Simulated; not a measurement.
# Ca4Tb2, PBEsol +U: a self-consistent calculation at fixed positions

Program: an electronic-structure code (development build), plane waves with its own PAW datasets. The cell is a known structure type with other elements put in, at an estimated volume. It was generated, and needn't be a real material.

## Input

Lengths are in Å, energies in eV and positions fractional. Keys for the starting density, mixing and convergence are left out.

```yaml
crystal:
  lattice:
    - [0.0, 4.59235865, 0.0]
    - [4.59235865, 0.0, 0.0]
    - [2.29617883, 2.29617883, -8.04635704]
  atoms:
    - { symbol: Ca, position: [0.5, 0.0, 0.0] }
    - { symbol: Ca, position: [0.0, 0.5, 0.0] }
    - { symbol: Ca, position: [0.334, 0.334, 0.332] }
    - { symbol: Ca, position: [0.666, 0.666, 0.668] }
    - { symbol: Tb, position: [0.14, 0.14, 0.72] }
    - { symbol: Tb, position: [0.86, 0.86, 0.28] }
kpoints:
  mp_grid: { grid: [4, 4, 3], shift: [0.0, 0.0, 0.0] }
magnetization:
  spin_polarized: false
scf:
  occupations: { method: fermi_dirac }
hamiltonian:
  pseudopotentials: { kind: paw }
  xc: pbesol
  hubbard:
    projectors: all-electron-ortho-atomic
    sites: [{ species: Tb, l: f, u_eff: 4.38 }]
basis:
  ecutwfc: 420
```

## Result

- Free energy: -26831.8805 eV per cell, -4471.9801 eV per atom (its zero depends on the PAW datasets)
- Energy extrapolated to zero smearing: -26831.6645 eV per cell
- Valence electrons: 78
- k-points at the start of the run: 26 (the crystal's symmetry wasn't imposed)
- Spin: not polarised

Electrons near each atom are the smooth valence density's integral over a sphere (radii in Å: Ca 1.40, Tb 1.40). The spheres may overlap, only waves up to 11 Å⁻¹ are summed, and the values aren't ionic charges.

| Atom | Electrons |
|---|---|
| Ca 1 | 8.69 |
| Ca 2 | 8.69 |
| Ca 3 | 8.58 |
| Ca 4 | 8.58 |
| Tb 5 | 16.94 |
| Tb 6 | 16.94 |

Eigenvalues of the Hubbard occupation matrices (for one spin):

- Tb 5 4f: 0.00 0.01 0.26 1.00 1.00 1.00 1.00
- Tb 6 4f: 0.00 0.01 0.26 1.00 1.00 1.00 1.00

Long-wave Fourier components of the smooth valence density, as its integral over the cell times exp(-iG·r), in electrons:

| h k l | d, Å | Re | Im |
|---|---|---|---|
| 0 0 1 | 8.046 | 2.64 | 0.00 |
| 0 1 0 | 4.416 | 11.3 | 0.00 |
| 1 0 0 | 4.416 | 11.3 | 0.00 |
| 0 1 1 | 4.416 | 11.3 | 0.00 |
| 1 0 1 | 4.416 | 11.3 | 0.00 |
| 0 0 2 | 4.023 | -19.2 | 0.00 |
| 0 1 -1 | 3.489 | -9.89 | 0.00 |
| 1 0 -1 | 3.489 | -9.89 | 0.00 |
| 0 1 2 | 3.489 | -9.90 | 0.00 |
| 1 0 2 | 3.489 | -9.90 | 0.00 |
| 1 -1 0 | 3.247 | 24.3 | 0.00 |
| 1 1 1 | 3.247 | 24.3 | 0.00 |
| 1 1 0 | 3.011 | -20.8 | 0.00 |
| 1 -1 1 | 3.011 | -20.8 | 0.00 |

This state isn't known to be the ground state.
